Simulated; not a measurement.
# Ga2Ca2N2, HSE06: a self-consistent calculation at fixed positions

Program: an electronic-structure code (development build), plane waves with its own PAW datasets. The cell is strained, with displaced atoms. It was generated, and needn't be a real material.

## Input

Lengths are in Å, energies in eV and positions fractional. Keys for the starting density, mixing and convergence are left out.

```yaml
crystal:
  lattice:
    - [3.545317, 0.029361, 0.001949]
    - [0.029361, 3.574518, -0.01491]
    - [0.004126, -0.031566, 7.455754]
  atoms:
    - { symbol: Ga, position: [0.987503, 0.513312, 0.09226] }
    - { symbol: Ga, position: [0.49171, 0.04167, 0.908749] }
    - { symbol: Ca, position: [0.040779, 0.502381, 0.659158] }
    - { symbol: Ca, position: [0.511621, 0.984508, 0.337587] }
    - { symbol: "N", position: [0.998251, 0.512593, 0.337431] }
    - { symbol: "N", position: [0.479591, 0.009503, 0.674448] }
kpoints:
  mp_grid: { grid: [3, 3, 2], shift: [0, 0, 0] }
magnetization:
  spin_polarized: false
scf:
  occupations: { method: cold, width: 0.0621 }
hamiltonian:
  pseudopotentials: { kind: paw }
  xc: hse06
basis:
  ecutwfc: 420
```

## Result

The hybrid ran on the mesh above. Its free energy and density were then corrected to a 5×5×3 mesh, by adding the change that a PBE run showed between the two meshes.

- Free energy: -11973.5817 eV per cell, -1995.5969 eV per atom (its zero depends on the PAW datasets)
- Valence electrons: 56
- k-points at the start of the run: 10
- Spin: not polarised

Electrons near each atom are the smooth valence density's integral over a sphere (radii in Å: Ga 1.40, Ca 1.40, N 1.02). The spheres may overlap, only waves up to 11 Å⁻¹ are summed, and the values aren't ionic charges.

| Atom | Electrons |
|---|---|
| Ga 1 | 12.35 |
| Ga 2 | 12.52 |
| Ca 3 | 8.65 |
| Ca 4 | 8.61 |
| N 5 | 4.89 |
| N 6 | 4.95 |

Long-wave Fourier components of the smooth valence density, as its integral over the cell times exp(-iG·r), in electrons:

| h k l | d, Å | Re | Im |
|---|---|---|---|
| 0 0 1 | 7.456 | 6.09 | 0.02 |
| 0 0 2 | 3.728 | -1.74 | 0.14 |
| 0 1 0 | 3.574 | -0.33 | -0.94 |
| 1 0 0 | 3.545 | -0.17 | -1.37 |
| 0 1 -1 | 3.233 | -2.47 | -8.23 |
| 0 1 1 | 3.212 | 2.75 | 4.60 |
| 1 0 1 | 3.203 | 2.46 | -5.71 |
| 1 0 -1 | 3.200 | -3.08 | 7.68 |
| 0 1 -2 | 2.591 | -2.44 | -19.4 |
| 1 0 2 | 2.570 | -0.29 | -17.9 |
| 0 1 2 | 2.569 | 1.27 | 17.5 |
| 1 0 -2 | 2.567 | 1.32 | 19.2 |
| 1 1 0 | 2.538 | -31.7 | 2.93 |
| 1 -1 0 | 2.496 | -30.8 | -2.74 |

This state isn't known to be the ground state.
